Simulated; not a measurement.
# Fe10Si6, PBE: a self-consistent calculation at fixed positions

Program: an electronic-structure code (development build), plane waves with its own PAW datasets. The cell is strained, with displaced atoms. It was generated, and needn't be a real material.

## Input

Lengths are in Å, energies in eV and positions fractional. Keys for the starting density, mixing and convergence are left out.

```yaml
crystal:
  lattice:
    - [3.430172, 5.68092, 0.026043]
    - [-3.189187, 5.541787, 0.029819]
    - [-0.002634, 0.022495, 4.652629]
  atoms:
    - { symbol: Fe, position: [0.333338, 0.321472, 9.3e-05] }
    - { symbol: Fe, position: [0.665082, 0.669361, 0.500249] }
    - { symbol: Fe, position: [0.649638, 0.67224, 0.003985] }
    - { symbol: Fe, position: [0.321846, 0.329864, 0.504044] }
    - { symbol: Fe, position: [0.228969, 0.775361, 0.25056] }
    - { symbol: Fe, position: [0.23168, 0.996334, 0.742505] }
    - { symbol: Fe, position: [0.99947, 0.234114, 0.25537] }
    - { symbol: Fe, position: [0.775466, 0.221762, 0.731934] }
    - { symbol: Fe, position: [0.770112, 0.994677, 0.263756] }
    - { symbol: Fe, position: [0.004644, 0.773316, 0.749783] }
    - { symbol: Si, position: [0.597822, 0.419083, 0.244754] }
    - { symbol: Si, position: [0.598645, 0.996831, 0.745705] }
    - { symbol: Si, position: [0.00461, 0.592016, 0.253115] }
    - { symbol: Si, position: [0.397669, 0.608734, 0.738729] }
    - { symbol: Si, position: [0.415011, 0.988798, 0.241594] }
    - { symbol: Si, position: [0.994598, 0.398991, 0.757435] }
kpoints:
  mp_grid: { grid: [3, 3, 4], shift: [0.0, 0.5, 0.0] }
magnetization:
  spin_polarized: false
scf:
  occupations: { method: fermi_dirac }
  lower_state_search: "off"
hamiltonian:
  pseudopotentials: { kind: paw }
  xc: pbe
basis:
  ecutwfc: 420
```

## Result

- Free energy: -48623.7089 eV per cell, -3038.9818 eV per atom (its zero depends on the PAW datasets)
- Energy extrapolated to zero smearing: -48623.3315 eV per cell
- Valence electrons: 184
- k-points at the start of the run: 19
- Spin: not polarised

Electrons near each atom are the smooth valence density's integral over a sphere (radii in Å: Fe 1.40, Si 1.40). The spheres may overlap, only waves up to 11 Å⁻¹ are summed, and the values aren't ionic charges.

| Atom | Electrons |
|---|---|
| Fe 1 | 16.68 |
| Fe 2 | 16.90 |
| Fe 3 | 16.93 |
| Fe 4 | 16.69 |
| Fe 5 | 16.15 |
| Fe 6 | 16.23 |
| Fe 7 | 16.10 |
| Fe 8 | 16.11 |
| Fe 9 | 16.09 |
| Fe 10 | 16.07 |
| Si 11 | 4.32 |
| Si 12 | 4.36 |
| Si 13 | 4.26 |
| Si 14 | 4.35 |
| Si 15 | 4.51 |
| Si 16 | 4.27 |

Long-wave Fourier components of the smooth valence density, as its integral over the cell times exp(-iG·r), in electrons:

| h k l | d, Å | Re | Im |
|---|---|---|---|
| 1 0 0 | 5.806 | 3.49 | -1.71 |
| 1 1 0 | 5.607 | 2.55 | -2.54 |
| 0 1 0 | 5.595 | 6.63 | 1.03 |
| 0 0 1 | 4.652 | -3.91 | -0.04 |
| 1 0 1 | 3.638 | -1.59 | -1.73 |
| 1 0 -1 | 3.624 | -3.78 | -2.45 |
| 1 1 1 | 3.598 | -1.82 | 0.84 |
| 0 1 1 | 3.588 | -0.56 | 2.41 |
| 0 1 -1 | 3.566 | -1.69 | 0.30 |
| 1 1 -1 | 3.563 | 0.33 | -2.01 |
| 2 1 0 | 3.315 | 28.1 | 4.54 |
| 1 -1 0 | 3.307 | 27.2 | 2.63 |
| 1 2 0 | 3.197 | 28.3 | 5.21 |
| 2 0 0 | 2.903 | -39.0 | -1.84 |

This state isn't known to be the ground state.
